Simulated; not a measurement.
# NiBe15O16, PBE +U: a self-consistent calculation at fixed positions

Program: an electronic-structure code (development build), plane waves with its own PAW datasets. The cell is a crystal's, with a point defect. It was generated, and needn't be a real material.

## Input

Lengths are in Å, energies in eV and positions fractional. Keys for the starting density, mixing and convergence are left out.

```yaml
crystal:
  lattice:
    - [5.46853956, 0.0, 0.0]
    - [-2.73426978, 4.73589418, 0.0]
    - [0.0, 0.0, 8.83169138]
  atoms:
    - { symbol: Ni, position: [0.166666667, 0.833333333, 0.0], spin: 2.0 }
    - { symbol: Be, position: [0.166666667, 0.833333333, 0.5] }
    - { symbol: Be, position: [0.166666667, 0.333333333, 0.0] }
    - { symbol: Be, position: [0.166666667, 0.333333333, 0.5] }
    - { symbol: Be, position: [0.666666667, 0.833333333, 0.0] }
    - { symbol: Be, position: [0.666666667, 0.833333333, 0.5] }
    - { symbol: Be, position: [0.666666667, 0.333333333, 0.0] }
    - { symbol: Be, position: [0.666666667, 0.333333333, 0.5] }
    - { symbol: Be, position: [0.333333333, 0.666666667, 0.25] }
    - { symbol: Be, position: [0.333333333, 0.666666667, 0.75] }
    - { symbol: Be, position: [0.333333333, 0.166666667, 0.25] }
    - { symbol: Be, position: [0.333333333, 0.166666667, 0.75] }
    - { symbol: Be, position: [0.833333333, 0.666666667, 0.25] }
    - { symbol: Be, position: [0.833333333, 0.666666667, 0.75] }
    - { symbol: Be, position: [0.833333333, 0.166666667, 0.25] }
    - { symbol: Be, position: [0.833333333, 0.166666667, 0.75] }
    - { symbol: O, position: [0.166666667, 0.833333333, 0.1895] }
    - { symbol: O, position: [0.166666667, 0.833333333, 0.6895] }
    - { symbol: O, position: [0.166666667, 0.333333333, 0.1895] }
    - { symbol: O, position: [0.166666667, 0.333333333, 0.6895] }
    - { symbol: O, position: [0.666666667, 0.833333333, 0.1895] }
    - { symbol: O, position: [0.666666667, 0.833333333, 0.6895] }
    - { symbol: O, position: [0.666666667, 0.333333333, 0.1895] }
    - { symbol: O, position: [0.666666667, 0.333333333, 0.6895] }
    - { symbol: O, position: [0.333333333, 0.666666667, 0.4395] }
    - { symbol: O, position: [0.333333333, 0.666666667, 0.9395] }
    - { symbol: O, position: [0.333333333, 0.166666667, 0.4395] }
    - { symbol: O, position: [0.333333333, 0.166666667, 0.9395] }
    - { symbol: O, position: [0.833333333, 0.666666667, 0.4395] }
    - { symbol: O, position: [0.833333333, 0.666666667, 0.9395] }
    - { symbol: O, position: [0.833333333, 0.166666667, 0.4395] }
    - { symbol: O, position: [0.833333333, 0.166666667, 0.9395] }
kpoints:
  mp_grid: { grid: [4, 4, 2], shift: [0.0, 0.0, 0.0] }
magnetization:
  spin_polarized: true
scf:
  occupations: { method: fermi_dirac }
hamiltonian:
  pseudopotentials: { kind: paw }
  xc: pbe
  hubbard:
    projectors: all-electron-ortho-atomic
    sites: [{ species: Ni, l: d, u_eff: 2.79 }]
basis:
  ecutwfc: 420
```

## Result

- Free energy: -16348.3141 eV per cell, -510.8848 eV per atom (its zero depends on the PAW datasets)
- Energy extrapolated to zero smearing: -16348.3136 eV per cell
- Valence electrons: 144
- k-points at the start of the run: 20 (the crystal's symmetry wasn't imposed)
- Spin: collinear
- Total spin moment of the cell: about 2.0 μB

Electrons near each atom are the smooth valence density's integral over a sphere (radii in Å: Ni 1.38, Be 1.31, O 0.95). The spheres may overlap, only waves up to 11 Å⁻¹ are summed, and the values aren't ionic charges. The spin moments are the program's own, from other spheres that don't overlap.

| Atom | Electrons | Spin moment, μB |
|---|---|---|
| Ni 1 | 20.84 | 1.36 |
| Be 2 | 4.16 | 0.00 |
| Be 3 | 4.18 | 0.00 |
| Be 4 | 4.16 | 0.00 |
| Be 5 | 4.17 | 0.00 |
| Be 6 | 4.16 | 0.00 |
| Be 7 | 4.18 | 0.00 |
| Be 8 | 4.16 | 0.00 |
| Be 9 | 4.16 | 0.00 |
| Be 10 | 4.17 | 0.00 |
| Be 11 | 4.17 | 0.00 |
| Be 12 | 4.17 | 0.00 |
| Be 13 | 4.16 | 0.00 |
| Be 14 | 4.17 | 0.00 |
| Be 15 | 4.15 | 0.00 |
| Be 16 | 4.16 | 0.00 |
| O 17 | 6.02 | 0.07 |
| O 18 | 5.91 | 0.01 |
| O 19 | 5.91 | 0.00 |
| O 20 | 5.91 | 0.00 |
| O 21 | 5.91 | 0.00 |
| O 22 | 5.91 | 0.00 |
| O 23 | 5.91 | 0.00 |
| O 24 | 5.91 | 0.00 |
| O 25 | 5.91 | 0.00 |
| O 26 | 6.02 | 0.07 |
| O 27 | 5.91 | 0.00 |
| O 28 | 6.03 | 0.05 |
| O 29 | 5.91 | 0.00 |
| O 30 | 6.02 | 0.07 |
| O 31 | 5.91 | 0.00 |
| O 32 | 5.91 | 0.00 |

Eigenvalues of the Hubbard occupation matrices (spin up; spin down):

- Ni 1 3d: 0.97 0.98 0.98 0.99 0.99; 0.23 0.24 0.96 0.99 0.99

Long-wave Fourier components of the smooth valence density, as its integral over the cell times exp(-iG·r), in electrons:

| h k l | d, Å | Re | Im |
|---|---|---|---|
| 0 0 1 | 8.832 | 15.6 | 0.00 |
| 1 0 0 | 4.736 | 7.29 | -12.7 |
| 1 -1 0 | 4.736 | -7.29 | -12.7 |
| 0 1 0 | 4.736 | 7.25 | 12.6 |
| 0 0 2 | 4.416 | 14.5 | 0.02 |
| 1 0 1 | 4.174 | 7.11 | -12.4 |
| 1 0 -1 | 4.174 | 7.13 | -12.3 |
| 1 -1 1 | 4.174 | -7.13 | -12.3 |
| 1 -1 -1 | 4.174 | -7.11 | -12.4 |
| 0 1 1 | 4.174 | 7.10 | 12.3 |
| 0 1 -1 | 4.174 | 7.05 | 12.4 |
| 1 0 2 | 3.230 | 6.66 | -11.6 |
| 1 0 -2 | 3.230 | 6.65 | -11.5 |
| 1 -1 2 | 3.230 | -6.65 | -11.5 |

This state isn't known to be the ground state.
